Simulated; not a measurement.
# AuF6, PBE: a self-consistent calculation at fixed positions

Program: an electronic-structure code (development build), plane waves with its own PAW datasets. The system is an isolated atom, molecule or cluster in a periodic box.

## Input

Lengths are in Å, energies in eV and positions fractional. Keys for the starting density, mixing and convergence are left out.

```yaml
crystal:
  lattice:
    - [10.3733, 0.0, 0.0]
    - [0.0, 10.169666, 0.0]
    - [0.0, 0.0, 10.246474]
  atoms:
    - { symbol: Au, position: [0.49951812, 0.50930234, 0.501977964] }
    - { symbol: F, position: [0.432789302, 0.621940372, 0.627649505] }
    - { symbol: F, position: [0.379536666, 0.581987308, 0.367630327] }
    - { symbol: F, position: [0.570194829, 0.384531163, 0.36572455] }
    - { symbol: F, position: [0.618259595, 0.418009384, 0.63427545] }
    - { symbol: F, position: [0.361253135, 0.368486746, 0.54613953] }
    - { symbol: F, position: [0.638746865, 0.631513254, 0.45464951] }
kpoints:
  mp_grid: { grid: [1, 1, 1], shift: [0.0, 0.0, 0.0] }
magnetization:
  spin_polarized: true
scf:
  occupations: { method: fermi_dirac }
hamiltonian:
  pseudopotentials: { kind: paw }
  xc: pbe
basis:
  ecutwfc: 420
```

## Result

- Free energy: -17987.4281 eV per cell, -2569.6326 eV per atom (its zero depends on the PAW datasets)
- Energy extrapolated to zero smearing: -17987.2892 eV per cell
- Valence electrons: 61
- k-points at the start of the run: 1
- Spin: collinear
- Total spin moment of the cell: about -0.6 μB

Electrons near each atom are the smooth valence density's integral over a sphere (radii in Å: Au 1.40, F 0.96). The spheres may overlap, only waves up to 11 Å⁻¹ are summed, and the values aren't ionic charges. The spin moments are the program's own, from other spheres that don't overlap.

| Atom | Electrons | Spin moment, μB |
|---|---|---|
| Au 1 | 18.09 | -0.10 |
| F 2 | 6.62 | -0.07 |
| F 3 | 6.53 | -0.05 |
| F 4 | 6.52 | -0.13 |
| F 5 | 6.50 | -0.07 |
| F 6 | 6.49 | -0.09 |
| F 7 | 6.55 | -0.05 |

Long-wave Fourier components of the smooth valence density, as its integral over the cell times exp(-iG·r), in electrons:

| h k l | d, Å | Re | Im |
|---|---|---|---|
| 1 0 0 | 10.373 | -49.1 | 0.00 |
| 0 0 1 | 10.246 | -49.5 | 0.10 |
| 0 1 0 | 10.170 | -49.0 | 1.19 |
| 1 0 1 | 7.290 | 40.2 | -0.03 |
| 1 0 -1 | 7.290 | 39.8 | 0.30 |
| 1 1 0 | 7.262 | 40.9 | -1.20 |
| 1 -1 0 | 7.262 | 39.4 | 1.08 |
| 0 1 1 | 7.218 | 41.1 | -1.26 |
| 0 1 -1 | 7.218 | 39.0 | -1.27 |
| 1 1 1 | 5.925 | -29.9 | 1.10 |
| 1 1 -1 | 5.925 | -32.9 | 1.14 |
| 1 -1 1 | 5.925 | -34.3 | -1.13 |
| 1 -1 -1 | 5.925 | -34.8 | -1.40 |
| 2 0 0 | 5.187 | 22.4 | -0.06 |

This state isn't known to be the ground state.
